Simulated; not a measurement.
# PtDy2Sb4Al6, r2SCAN: a self-consistent calculation at fixed positions

Program: an electronic-structure code (development build), plane waves with its own PAW datasets. The cell is a known structure type with other elements put in, then strained and with its atoms displaced. It was generated, and needn't be a real material.

## Input

Lengths are in Å, energies in eV and positions fractional. Keys for the starting density, mixing and convergence are left out.

```yaml
crystal:
  lattice:
    - [2.218554, 3.896889, -0.060661]
    - [-2.300136, 3.943991, -0.055261]
    - [0.005227, -2.885846, 18.78855]
  atoms:
    - { symbol: Pt, position: [0.991658, 0.011285, 0.013576] }
    - { symbol: Dy, position: [0.425144, 0.473941, 0.314628] }
    - { symbol: Dy, position: [0.601801, 0.576164, 0.694228] }
    - { symbol: Sb, position: [0.181713, 0.148388, 0.40485] }
    - { symbol: Sb, position: [0.8896, 0.833557, 0.590234] }
    - { symbol: Sb, position: [0.7487, 0.755483, 0.200377] }
    - { symbol: Sb, position: [0.227236, 0.27654, 0.79422] }
    - { symbol: Al, position: [0.837093, 0.827381, 0.435983] }
    - { symbol: Al, position: [0.273508, 0.176221, 0.551856] }
    - { symbol: Al, position: [0.701678, 0.657195, 0.048858] }
    - { symbol: Al, position: [0.384701, 0.320089, 0.963358] }
    - { symbol: Al, position: [0.017765, 0.056004, 0.148057] }
    - { symbol: Al, position: [0.996656, 0.936854, 0.859471] }
kpoints:
  mp_grid: { grid: [5, 5, 1], shift: [0.5, 0.0, 0.5] }
magnetization:
  spin_polarized: false
scf:
  occupations: { method: fermi_dirac }
  lower_state_search: standard
hamiltonian:
  pseudopotentials: { kind: paw }
  xc: r2scan
basis:
  ecutwfc: 500
```

## Result

- Free energy: -63007.1928 eV per cell, -4846.7071 eV per atom (its zero depends on the PAW datasets)
- Energy extrapolated to zero smearing: -63006.8096 eV per cell
- Valence electrons: 136
- k-points at the start of the run: 13
- Spin: not polarised

Electrons near each atom are the smooth valence density's integral over a sphere (radii in Å: Pt 1.40, Dy 1.40, Sb 1.40, Al 1.40). The spheres may overlap, only waves up to 11 Å⁻¹ are summed, and the values aren't ionic charges.

| Atom | Electrons |
|---|---|
| Pt 1 | 17.08 |
| Dy 2 | 17.85 |
| Dy 3 | 17.84 |
| Sb 4 | 13.39 |
| Sb 5 | 13.35 |
| Sb 6 | 13.27 |
| Sb 7 | 13.24 |
| Al 8 | 2.06 |
| Al 9 | 2.09 |
| Al 10 | 1.96 |
| Al 11 | 1.89 |
| Al 12 | 1.98 |
| Al 13 | 1.77 |

Long-wave Fourier components of the smooth valence density, as its integral over the cell times exp(-iG·r), in electrons:

| h k l | d, Å | Re | Im |
|---|---|---|---|
| 0 0 1 | 18.744 | -9.16 | -1.85 |
| 0 0 2 | 9.372 | -15.8 | -1.81 |
| 0 0 3 | 6.248 | 28.8 | -7.83 |
| 0 0 4 | 4.686 | 7.56 | -5.47 |
| 0 1 0 | 3.937 | -2.13 | 4.28 |
| 0 1 -1 | 3.918 | 10.1 | 0.17 |
| 1 1 -1 | 3.917 | -1.25 | 3.69 |
| 1 1 0 | 3.866 | 2.49 | -2.33 |
| 1 0 0 | 3.865 | 3.80 | 0.18 |
| 1 0 -1 | 3.852 | 14.2 | 0.43 |
| 1 1 -2 | 3.804 | 11.8 | 4.94 |
| 0 1 1 | 3.791 | 14.8 | -5.48 |
| 0 0 5 | 3.749 | 26.4 | 1.86 |
| 0 1 -2 | 3.741 | 5.06 | 0.63 |

This state isn't known to be the ground state.
